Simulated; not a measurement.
# Co2Ni4S8, PBE: a self-consistent calculation at fixed positions

Program: an electronic-structure code (development build), plane waves with its own PAW datasets. The cell is a known structure type with other elements put in, then strained and with its atoms displaced. It was generated, and needn't be a real material.

## Input

Lengths are in Å, energies in eV and positions fractional. Keys for the starting density, mixing and convergence are left out.

```yaml
crystal:
  lattice:
    - [-0.024947, 4.736822, 4.821004]
    - [4.983744, -0.092285, 4.888343]
    - [4.859131, 4.679547, 0.032328]
  atoms:
    - { symbol: Co, position: [0.121037, 0.155227, 0.105222] }
    - { symbol: Co, position: [0.881164, 0.878958, 0.871324] }
    - { symbol: Ni, position: [0.511944, 0.50157, 0.491014] }
    - { symbol: Ni, position: [0.001193, 0.510949, 0.488232] }
    - { symbol: Ni, position: [0.496521, 0.512292, 0.004023] }
    - { symbol: Ni, position: [0.497747, 0.003622, 0.505289] }
    - { symbol: S, position: [0.247401, 0.252303, 0.270958] }
    - { symbol: S, position: [0.258823, 0.748998, 0.761198] }
    - { symbol: S, position: [0.238333, 0.282219, 0.722766] }
    - { symbol: S, position: [0.737561, 0.28141, 0.748492] }
    - { symbol: S, position: [0.737444, 0.277256, 0.249259] }
    - { symbol: S, position: [0.707656, 0.746001, 0.741382] }
    - { symbol: S, position: [0.243616, 0.714468, 0.290393] }
    - { symbol: S, position: [0.734272, 0.781611, 0.250553] }
kpoints:
  mp_grid: { grid: [3, 3, 3], shift: [0.5, 0.0, 0.5] }
magnetization:
  spin_polarized: false
scf:
  occupations: { method: fermi_dirac }
  lower_state_search: "off"
hamiltonian:
  pseudopotentials: { kind: paw }
  xc: pbe
basis:
  ecutwfc: 420
```

## Result

- Free energy: -40831.6571 eV per cell, -2916.5469 eV per atom (its zero depends on the PAW datasets)
- Energy extrapolated to zero smearing: -40831.4938 eV per cell
- Valence electrons: 154
- k-points at the start of the run: 14
- Spin: not polarised

Electrons near each atom are the smooth valence density's integral over a sphere (radii in Å: Co 1.39, Ni 1.38, S 1.32). The spheres may overlap, only waves up to 11 Å⁻¹ are summed, and the values aren't ionic charges.

| Atom | Electrons |
|---|---|
| Co 1 | 16.95 |
| Co 2 | 16.91 |
| Ni 3 | 17.80 |
| Ni 4 | 17.94 |
| Ni 5 | 17.91 |
| Ni 6 | 17.88 |
| S 7 | 5.39 |
| S 8 | 5.41 |
| S 9 | 5.44 |
| S 10 | 5.32 |
| S 11 | 5.40 |
| S 12 | 5.46 |
| S 13 | 5.38 |
| S 14 | 5.41 |

Long-wave Fourier components of the smooth valence density, as its integral over the cell times exp(-iG·r), in electrons:

| h k l | d, Å | Re | Im |
|---|---|---|---|
| 0 1 0 | 5.698 | -16.0 | 0.08 |
| 1 0 0 | 5.595 | -12.3 | 0.17 |
| 1 1 1 | 5.554 | 14.5 | -0.50 |
| 0 0 1 | 5.508 | -12.4 | -0.23 |
| 0 1 1 | 4.931 | -0.91 | 2.73 |
| 1 1 0 | 4.838 | -1.51 | -0.97 |
| 1 0 1 | 4.753 | 2.67 | -0.50 |
| 1 2 1 | 3.489 | -26.4 | 8.94 |
| 1 -1 0 | 3.476 | 26.3 | 3.55 |
| 1 0 -1 | 3.419 | 26.3 | -0.90 |
| 0 1 -1 | 3.402 | 26.3 | -6.24 |
| 2 1 1 | 3.379 | -27.0 | 1.38 |
| 1 1 2 | 3.371 | -26.7 | 0.72 |
| 0 2 1 | 3.003 | -46.4 | 1.65 |

This state isn't known to be the ground state.
